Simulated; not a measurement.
# Sn4Pt4Ni4, r2SCAN: a self-consistent calculation at fixed positions

Program: an electronic-structure code (development build), plane waves with its own PAW datasets. The cell is a known structure type with other elements put in, then strained and with its atoms displaced. It was generated, and needn't be a real material.

## Input

Lengths are in Å, energies in eV and positions fractional. Keys for the starting density, mixing and convergence are left out.

```yaml
crystal:
  lattice:
    - [6.798559, -0.031607, 0.034968]
    - [-0.019566, 4.193454, -0.016551]
    - [0.037123, -0.028384, 7.248591]
  atoms:
    - { symbol: Sn, position: [0.295638, 0.266255, 0.41965] }
    - { symbol: Sn, position: [0.204559, 0.728021, 0.909147] }
    - { symbol: Sn, position: [0.801988, 0.259795, 0.087856] }
    - { symbol: Sn, position: [0.713365, 0.759245, 0.585978] }
    - { symbol: Pt, position: [0.004132, 0.23523, 0.688385] }
    - { symbol: Pt, position: [0.503774, 0.75394, 0.205776] }
    - { symbol: Pt, position: [0.496383, 0.231099, 0.800256] }
    - { symbol: Pt, position: [0.001554, 0.752517, 0.308291] }
    - { symbol: Ni, position: [0.204718, 0.258831, 0.090661] }
    - { symbol: Ni, position: [0.299732, 0.746214, 0.59578] }
    - { symbol: Ni, position: [0.705329, 0.26226, 0.401536] }
    - { symbol: Ni, position: [0.793966, 0.73911, 0.9172] }
kpoints:
  mp_grid: { grid: [3, 4, 3], shift: [0.5, 0.0, 0.5] }
magnetization:
  spin_polarized: false
scf:
  occupations: { method: cold, width: 0.0846 }
  lower_state_search: "off"
hamiltonian:
  pseudopotentials: { kind: paw }
  xc: r2scan
basis:
  ecutwfc: 500
```

## Result

- Free energy: -97682.8672 eV per cell, -8140.2389 eV per atom (its zero depends on the PAW datasets)
- Energy extrapolated to zero smearing: -97682.8704 eV per cell
- Valence electrons: 200
- k-points at the start of the run: 19
- Spin: not polarised

Electrons near each atom are the smooth valence density's integral over a sphere (radii in Å: Sn 1.40, Pt 1.40, Ni 1.38). The spheres may overlap, only waves up to 11 Å⁻¹ are summed, and the values aren't ionic charges.

| Atom | Electrons |
|---|---|
| Sn 1 | 12.42 |
| Sn 2 | 12.42 |
| Sn 3 | 12.45 |
| Sn 4 | 12.39 |
| Pt 5 | 16.82 |
| Pt 6 | 16.78 |
| Pt 7 | 16.79 |
| Pt 8 | 16.80 |
| Ni 9 | 17.72 |
| Ni 10 | 17.83 |
| Ni 11 | 17.77 |
| Ni 12 | 17.74 |

Long-wave Fourier components of the smooth valence density, as its integral over the cell times exp(-iG·r), in electrons:

| h k l | d, Å | Re | Im |
|---|---|---|---|
| 0 0 1 | 7.248 | -1.76 | -0.69 |
| 1 0 0 | 6.798 | 0.60 | -0.34 |
| 1 0 1 | 4.984 | 9.39 | 0.30 |
| 1 0 -1 | 4.933 | 3.25 | 1.07 |
| 0 1 0 | 4.193 | -2.53 | 0.14 |
| 0 1 -1 | 3.642 | 2.34 | -2.83 |
| 0 0 2 | 3.624 | 1.90 | -0.28 |
| 0 1 1 | 3.617 | -5.46 | 2.75 |
| 1 -1 0 | 3.584 | 0.27 | 1.63 |
| 1 1 0 | 3.554 | -2.11 | 0.64 |
| 2 0 0 | 3.399 | -30.2 | 1.16 |
| 1 -1 1 | 3.228 | 14.7 | -0.83 |
| 1 0 2 | 3.212 | -16.9 | -0.72 |
| 1 -1 -1 | 3.197 | 15.0 | -0.07 |

This state isn't known to be the ground state.
